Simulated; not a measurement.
# O6LaSr2Re, ωPBEh: a self-consistent calculation at fixed positions

Program: an electronic-structure code (development build), plane waves with its own PAW datasets. The cell is a known structure type with other elements put in, at an estimated volume. It was generated, and needn't be a real material.

## Input

Lengths are in Å, energies in eV and positions fractional. Keys for the starting density, mixing and convergence are left out.

```yaml
crystal:
  lattice:
    - [0.0, 4.137093, 4.137093]
    - [4.137093, 0.0, 4.137093]
    - [4.137093, 4.137093, 0.0]
  atoms:
    - { symbol: O, position: [0.75, 0.25, 0.25] }
    - { symbol: O, position: [0.25, 0.75, 0.25] }
    - { symbol: O, position: [0.25, 0.75, 0.75] }
    - { symbol: O, position: [0.75, 0.25, 0.75] }
    - { symbol: O, position: [0.25, 0.25, 0.75] }
    - { symbol: O, position: [0.75, 0.75, 0.25] }
    - { symbol: La, position: [0.5, 0.5, 0.5] }
    - { symbol: Sr, position: [0.25, 0.25, 0.25] }
    - { symbol: Sr, position: [0.75, 0.75, 0.75] }
    - { symbol: Re, position: [0.0, 0.0, 0.0] }
kpoints:
  mp_grid: { grid: [2, 2, 2], shift: [0, 0, 0] }
magnetization:
  spin_polarized: false
scf:
  occupations: { method: fermi_dirac, width: 0.0112 }
hamiltonian:
  pseudopotentials: { kind: paw }
  xc: wpbeh
basis:
  ecutwfc: 420
```

## Result

The hybrid ran on the mesh above. Its free energy and density were then corrected to a 4×4×4 mesh, by adding the change that a PBE run showed between the two meshes.

- Free energy: -27609.9649 eV per cell, -2760.9965 eV per atom (its zero depends on the PAW datasets)
- Valence electrons: 82
- k-points at the start of the run: 3
- Spin: not polarised

Electrons near each atom are the smooth valence density's integral over a sphere (radii in Å: O 0.95, La 1.40, Sr 1.40, Re 1.40). The spheres may overlap, only waves up to 11 Å⁻¹ are summed, and the values aren't ionic charges.

| Atom | Electrons |
|---|---|
| O 1 | 5.77 |
| O 2 | 5.77 |
| O 3 | 5.77 |
| O 4 | 5.77 |
| O 5 | 5.77 |
| O 6 | 5.77 |
| La 7 | 9.36 |
| Sr 8 | 7.93 |
| Sr 9 | 7.93 |
| Re 10 | 13.68 |

Long-wave Fourier components of the smooth valence density, as its integral over the cell times exp(-iG·r), in electrons:

| h k l | d, Å | Re | Im |
|---|---|---|---|
| 0 0 1 | 4.777 | 4.06 | 0.00 |
| 0 1 0 | 4.777 | 4.06 | 0.00 |
| 1 0 0 | 4.777 | 4.06 | 0.00 |
| 1 1 1 | 4.777 | 4.06 | 0.00 |
| 0 1 1 | 4.137 | 14.9 | 0.00 |
| 1 0 1 | 4.137 | 14.9 | 0.00 |
| 1 1 0 | 4.137 | 14.9 | 0.00 |
| 0 1 -1 | 2.925 | 11.7 | 0.00 |
| 1 0 -1 | 2.925 | 11.7 | 0.00 |
| 1 1 2 | 2.925 | 11.7 | 0.00 |
| 1 -1 0 | 2.925 | 11.7 | 0.00 |
| 1 2 1 | 2.925 | 11.7 | 0.00 |
| 2 1 1 | 2.925 | 11.7 | 0.00 |
| 0 1 2 | 2.495 | 3.53 | 0.00 |

This state isn't known to be the ground state.
